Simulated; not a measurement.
# Pd2Sb2Yb2, PBE: a self-consistent calculation at fixed positions

Program: an electronic-structure code (development build), plane waves with its own PAW datasets. The cell is disordered. It was generated, and needn't be a real material.

## Input

Lengths are in Å, energies in eV and positions fractional. Keys for the starting density, mixing and convergence are left out.

```yaml
crystal:
  lattice:
    - [5.282962, -0.208535, -0.455918]
    - [-0.407963, 5.087454, 0.292208]
    - [-1.41538, -0.643576, 5.322084]
  atoms:
    - { symbol: Pd, position: [0.279078, 0.927825, 0.328963] }
    - { symbol: Pd, position: [0.979303, 0.731578, 0.596899] }
    - { symbol: Sb, position: [0.779075, 0.056378, 0.828091] }
    - { symbol: Sb, position: [0.265306, 0.379492, 0.097554] }
    - { symbol: Yb, position: [0.470919, 0.495795, 0.665138] }
    - { symbol: Yb, position: [0.803353, 0.204843, 0.335886] }
kpoints:
  mp_grid: { grid: [4, 4, 4], shift: [0.0, 0.0, 0.0] }
magnetization:
  spin_polarized: false
scf:
  occupations: { method: fermi_dirac }
  lower_state_search: "off"
hamiltonian:
  pseudopotentials: { kind: paw }
  xc: pbe
basis:
  ecutwfc: 420
```

## Result

- Free energy: -54506.8598 eV per cell, -9084.4766 eV per atom (its zero depends on the PAW datasets)
- Energy extrapolated to zero smearing: -54506.7384 eV per cell
- Valence electrons: 114
- k-points at the start of the run: 36
- Spin: not polarised

Electrons near each atom are the smooth valence density's integral over a sphere (radii in Å: Pd 1.40, Sb 1.40, Yb 1.40). The spheres may overlap, only waves up to 11 Å⁻¹ are summed, and the values aren't ionic charges.

| Atom | Electrons |
|---|---|
| Pd 1 | 17.29 |
| Pd 2 | 17.34 |
| Sb 3 | 13.35 |
| Sb 4 | 13.25 |
| Yb 5 | 22.16 |
| Yb 6 | 22.20 |

Long-wave Fourier components of the smooth valence density, as its integral over the cell times exp(-iG·r), in electrons:

| h k l | d, Å | Re | Im |
|---|---|---|---|
| 0 0 1 | 5.210 | -25.4 | -0.95 |
| 0 1 0 | 5.054 | -0.13 | -10.8 |
| 1 0 0 | 4.953 | 0.02 | 2.42 |
| 1 0 -1 | 4.417 | 7.16 | 2.63 |
| 1 -1 0 | 3.826 | 1.41 | 6.32 |
| 0 1 -1 | 3.796 | 18.8 | 6.74 |
| 0 1 1 | 3.480 | -16.8 | -29.7 |
| 1 -1 -1 | 3.422 | 7.36 | -9.68 |
| 1 1 0 | 3.305 | 33.6 | 18.7 |
| 1 1 -1 | 3.237 | 5.13 | 1.68 |
| 1 0 1 | 3.102 | -11.3 | -13.7 |
| 1 -1 1 | 2.829 | 6.33 | 41.3 |
| 1 0 -2 | 2.717 | 27.8 | -14.5 |
| 2 0 -1 | 2.606 | -17.8 | -43.0 |

This state isn't known to be the ground state.
